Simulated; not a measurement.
# VF3K, PBE +U: a self-consistent calculation at fixed positions

Program: an electronic-structure code (development build), plane waves with its own PAW datasets. The cell is strained, with displaced atoms. It was generated, and needn't be a real material.

## Input

Lengths are in Å, energies in eV and positions fractional. Keys for the starting density, mixing and convergence are left out.

```yaml
crystal:
  lattice:
    - [4.213955, -0.004299, 0.027186]
    - [-0.004299, 4.311176, 0.04821]
    - [0.027186, 0.04821, 4.139845]
  atoms:
    - { symbol: V, position: [0.498702, 0.483826, 0.487723] }
    - { symbol: F, position: [0.51022, 0.501907, 0.056129] }
    - { symbol: F, position: [0.022974, 0.492949, 0.542723] }
    - { symbol: F, position: [0.450475, 0.053391, 0.524462] }
    - { symbol: K, position: [0.018421, 0.017025, 0.967059] }
kpoints:
  mp_grid: { grid: [4, 4, 4], shift: [0.5, 0.0, 0.5] }
magnetization:
  spin_polarized: true
scf:
  occupations: { method: fermi_dirac }
hamiltonian:
  pseudopotentials: { kind: paw }
  xc: pbe
  hubbard:
    projectors: all-electron-ortho-atomic
    sites: [{ species: V, l: d, u_eff: 4.12 }]
basis:
  ecutwfc: 420
```

## Result

- Free energy: -6877.9466 eV per cell, -1375.5893 eV per atom (its zero depends on the PAW datasets)
- Energy extrapolated to zero smearing: -6877.9466 eV per cell
- Valence electrons: 43
- k-points at the start of the run: 32
- Spin: collinear
- Total spin moment of the cell: about 3.0 μB

Electrons near each atom are the smooth valence density's integral over a sphere (radii in Å: V 1.40, F 0.96, K 1.40). The spheres may overlap, only waves up to 11 Å⁻¹ are summed, and the values aren't ionic charges. The spin moments are the program's own, from other spheres that don't overlap.

| Atom | Electrons | Spin moment, μB |
|---|---|---|
| V 1 | 12.77 | 1.96 |
| F 2 | 6.80 | 0.03 |
| F 3 | 6.74 | 0.02 |
| F 4 | 6.77 | 0.02 |
| K 5 | 7.83 | 0.00 |

Eigenvalues of the Hubbard occupation matrices (spin up; spin down):

- V 1 3d: 0.11 0.12 0.99 0.99 0.99; 0.03 0.04 0.05 0.09 0.11

Long-wave Fourier components of the smooth valence density, as its integral over the cell times exp(-iG·r), in electrons:

| h k l | d, Å | Re | Im |
|---|---|---|---|
| 0 1 0 | 4.310 | -10.3 | -4.03 |
| 1 0 0 | 4.214 | -9.67 | -3.27 |
| 0 0 1 | 4.139 | -10.1 | 1.02 |
| 0 1 1 | 3.020 | 8.65 | 5.40 |
| 1 -1 0 | 3.017 | 9.11 | -3.45 |
| 1 1 0 | 3.010 | 7.76 | 0.08 |
| 1 0 1 | 2.972 | 8.64 | 6.50 |
| 0 1 -1 | 2.952 | 7.70 | -0.48 |
| 1 0 -1 | 2.934 | 7.17 | -1.92 |
| 1 1 1 | 2.464 | 10.7 | -6.11 |
| 1 -1 -1 | 2.446 | 9.69 | 5.70 |
| 1 -1 1 | 2.430 | 9.75 | -0.84 |
| 1 1 -1 | 2.405 | 10.5 | 0.84 |
| 0 2 0 | 2.155 | 21.6 | -1.88 |

This state isn't known to be the ground state.
